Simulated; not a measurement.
# Ru2Al2, PBEsol: a self-consistent calculation at fixed positions

Program: an electronic-structure code (development build), plane waves with its own PAW datasets. The cell is strained, with displaced atoms. It was generated, and needn't be a real material.

## Input

Lengths are in Å, energies in eV and positions fractional. Keys for the starting density, mixing and convergence are left out.

```yaml
crystal:
  lattice:
    - [5.831979, 0.002315, 0.04199]
    - [0.001157, 3.000988, 0.020425]
    - [0.020995, 0.020425, 3.018528]
  atoms:
    - { symbol: Ru, position: [0.239915, 0.47613, 0.518234] }
    - { symbol: Ru, position: [0.77361, 0.511308, 0.540012] }
    - { symbol: Al, position: [0.011605, 0.015201, 0.049348] }
    - { symbol: Al, position: [0.492403, 0.973799, 0.981497] }
kpoints:
  mp_grid: { grid: [3, 6, 6], shift: [0.0, 0.0, 0.5] }
magnetization:
  spin_polarized: false
scf:
  occupations: { method: fermi_dirac, width: 0.035 }
  lower_state_search: "off"
hamiltonian:
  pseudopotentials: { kind: paw }
  xc: pbesol
basis:
  ecutwfc: 420
```

## Result

- Free energy: -12684.1806 eV per cell, -3171.0452 eV per atom (its zero depends on the PAW datasets)
- Energy extrapolated to zero smearing: -12684.1714 eV per cell
- Valence electrons: 38
- k-points at the start of the run: 54
- Spin: not polarised

Electrons near each atom are the smooth valence density's integral over a sphere (radii in Å: Ru 1.40, Al 1.40). The spheres may overlap, only waves up to 11 Å⁻¹ are summed, and the values aren't ionic charges.

| Atom | Electrons |
|---|---|
| Ru 1 | 15.53 |
| Ru 2 | 15.40 |
| Al 3 | 2.94 |
| Al 4 | 2.57 |

Long-wave Fourier components of the smooth valence density, as its integral over the cell times exp(-iG·r), in electrons:

| h k l | d, Å | Re | Im |
|---|---|---|---|
| 1 0 0 | 5.832 | 2.95 | -0.37 |
| 0 0 1 | 3.018 | -18.1 | 3.45 |
| 0 1 0 | 3.001 | -18.2 | -0.73 |
| 2 0 0 | 2.916 | -17.4 | 1.55 |
| 1 0 1 | 2.696 | -2.97 | 0.48 |
| 1 1 0 | 2.669 | -3.68 | -0.10 |
| 1 -1 0 | 2.667 | 0.12 | 0.06 |
| 1 0 -1 | 2.665 | -0.63 | 0.03 |
| 0 1 1 | 2.143 | 12.4 | -1.80 |
| 0 1 -1 | 2.114 | 12.1 | 2.74 |
| 2 0 1 | 2.112 | 11.5 | -3.17 |
| 2 1 0 | 2.092 | 11.4 | -0.53 |
| 2 -1 0 | 2.091 | 11.9 | -1.50 |
| 2 0 -1 | 2.082 | 11.9 | 1.17 |

This state isn't known to be the ground state.
